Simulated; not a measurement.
# ScNi2Ga, PBE0: a self-consistent calculation at fixed positions

Program: an electronic-structure code (development build), plane waves with its own PAW datasets. The cell is a crystal's, with a point defect. It was generated, and needn't be a real material.

## Input

Lengths are in Å, energies in eV and positions fractional. Keys for the starting density, mixing and convergence are left out.

```yaml
crystal:
  lattice:
    - [0.00646, 2.982392, 3.030764]
    - [3.088398, -0.06218, 3.099404]
    - [2.968209, 2.930843, 0.05801]
  atoms:
    - { symbol: Sc, position: [0.510022, 0.531886, 0.457054] }
    - { symbol: Ni, position: [0.996715, 0.032982, 0.001742] }
    - { symbol: Ni, position: [0.254839, 0.297441, 0.179051] }
    - { symbol: Ga, position: [0.75633, 0.757604, 0.739052] }
kpoints:
  mp_grid: { grid: [3, 3, 3], shift: [0, 0, 0] }
magnetization:
  spin_polarized: false
scf:
  occupations: { method: fermi_dirac }
hamiltonian:
  pseudopotentials: { kind: paw }
  xc: pbe0
basis:
  ecutwfc: 420
```

## Result

The hybrid ran on the mesh above. Its free energy and density were then corrected to a 5×5×5 mesh, by adding the change that a PBE run showed between the two meshes.

- Free energy: -17596.3057 eV per cell, -4399.0764 eV per atom (its zero depends on the PAW datasets)
- Valence electrons: 60
- k-points at the start of the run: 14
- Spin: not polarised

Electrons near each atom are the smooth valence density's integral over a sphere (radii in Å: Sc 1.40, Ni 1.38, Ga 1.40). The spheres may overlap, only waves up to 11 Å⁻¹ are summed, and the values aren't ionic charges.

| Atom | Electrons |
|---|---|
| Sc 1 | 9.83 |
| Ni 2 | 17.80 |
| Ni 3 | 17.82 |
| Ga 4 | 12.39 |

Long-wave Fourier components of the smooth valence density, as the integral over the cell of the density times exp(-iG·r), in electrons:

| h k l | d, Å | Re | Im |
|---|---|---|---|
| 0 1 0 | 3.579 | 3.50 | -5.78 |
| 1 1 1 | 3.481 | 5.35 | 1.78 |
| 1 0 0 | 3.473 | 7.50 | -4.05 |
| 0 0 1 | 3.394 | 13.4 | -5.42 |
| 1 1 0 | 3.034 | -2.51 | 1.05 |
| 0 1 1 | 3.022 | -3.02 | -4.78 |
| 1 0 1 | 2.986 | -1.79 | -4.40 |
| 1 2 1 | 2.187 | 33.3 | -7.83 |
| 1 -1 0 | 2.165 | 33.5 | 6.16 |
| 0 1 -1 | 2.131 | 30.1 | -12.5 |
| 2 1 1 | 2.126 | 33.5 | -1.65 |
| 1 0 -1 | 2.098 | 31.8 | -6.82 |
| 1 1 2 | 2.085 | 31.0 | 5.07 |
| 0 2 1 | 1.862 | 6.65 | -0.34 |

This state isn't known to be the ground state. Spin polarisation was switched off, and a magnetic state may lie much lower.
